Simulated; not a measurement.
# N3PdSr2, LDA with spin-orbit coupling: a self-consistent calculation at fixed positions

Program: an electronic-structure code (development build), plane waves with its own PAW datasets. The cell is a known structure type with other elements put in, at an estimated volume. It was generated, and needn't be a real material.

## Input

Lengths are in Å, energies in eV and positions fractional. Keys for the starting density, mixing and convergence are left out.

```yaml
crystal:
  lattice:
    - [0.0, 3.539705, 0.0]
    - [3.985794, 0.0, 0.0]
    - [1.992897, 1.769853, -6.42478]
  atoms:
    - { symbol: "N", position: [0.0, 0.5, 0.0] }
    - { symbol: Pd, position: [0.0, 0.0, 0.0], spin: 1, spin_axis: [-0.49255, 0.8592, 0.13845] }
    - { symbol: "N", position: [0.161, 0.161, 0.678] }
    - { symbol: "N", position: [0.839, 0.839, 0.322] }
    - { symbol: Sr, position: [0.353, 0.353, 0.294] }
    - { symbol: Sr, position: [0.647, 0.647, 0.706] }
kpoints:
  mp_grid: { grid: [5, 5, 3], shift: [0.5, 0.5, 0.0] }
magnetization:
  noncollinear: true
  spin_orbit: true
scf:
  occupations: { method: fermi_dirac }
hamiltonian:
  pseudopotentials: { kind: paw_fr }
  xc: lda
basis:
  ecutwfc: 420
```

## Result

- Free energy: -14858.6155 eV per cell, -2476.4359 eV per atom (its zero depends on the PAW datasets)
- Energy extrapolated to zero smearing: -14858.5197 eV per cell
- Valence electrons: 53
- k-points at the start of the run: 38
- Spin: spinor wavefunctions
- Total spin moment of the cell: about (-0.1, 1.1, -0.4) μB

Electrons near each atom are the smooth valence density's integral over a sphere (radii in Å: N 1.02, Pd 1.40, Sr 1.40). The spheres may overlap, only waves up to 11 Å⁻¹ are summed, and the values aren't ionic charges. The spin moments are the program's own, under a smooth weight round each atom that overlaps its neighbours', so an atom can show some of a neighbour's spin and they needn't add up to the total.

| Atom | Electrons | Spin moment (x, y, z), μB |
|---|---|---|
| N 1 | 4.78 | -0.02, 0.31, -0.10 |
| Pd 2 | 17.72 | -0.01, 0.15, -0.05 |
| N 3 | 4.62 | -0.02, 0.27, -0.09 |
| N 4 | 4.62 | -0.02, 0.27, -0.09 |
| Sr 5 | 8.22 | 0.00, 0.02, -0.01 |
| Sr 6 | 8.22 | 0.00, 0.02, -0.01 |

Long-wave Fourier components of the smooth valence density, as its integral over the cell times exp(-iG·r), in electrons:

| h k l | d, Å | Re | Im |
|---|---|---|---|
| 0 0 1 | 6.425 | 12.2 | 0.00 |
| 0 1 0 | 3.807 | 6.51 | 0.00 |
| 0 1 1 | 3.807 | 6.50 | 0.00 |
| 1 0 1 | 3.413 | 13.7 | 0.00 |
| 1 0 0 | 3.413 | 13.7 | 0.00 |
| 0 0 2 | 3.212 | 2.62 | 0.00 |
| 0 1 2 | 2.918 | 9.75 | 0.00 |
| 0 1 -1 | 2.918 | 9.75 | 0.00 |
| 1 0 2 | 2.728 | 15.1 | 0.00 |
| 1 0 -1 | 2.728 | 15.1 | 0.00 |
| 1 1 1 | 2.647 | 21.2 | 0.00 |
| 1 -1 0 | 2.647 | 21.2 | 0.00 |
| 1 1 2 | 2.447 | 2.41 | 0.00 |
| 1 -1 1 | 2.447 | 2.41 | 0.00 |

This state isn't known to be the ground state.
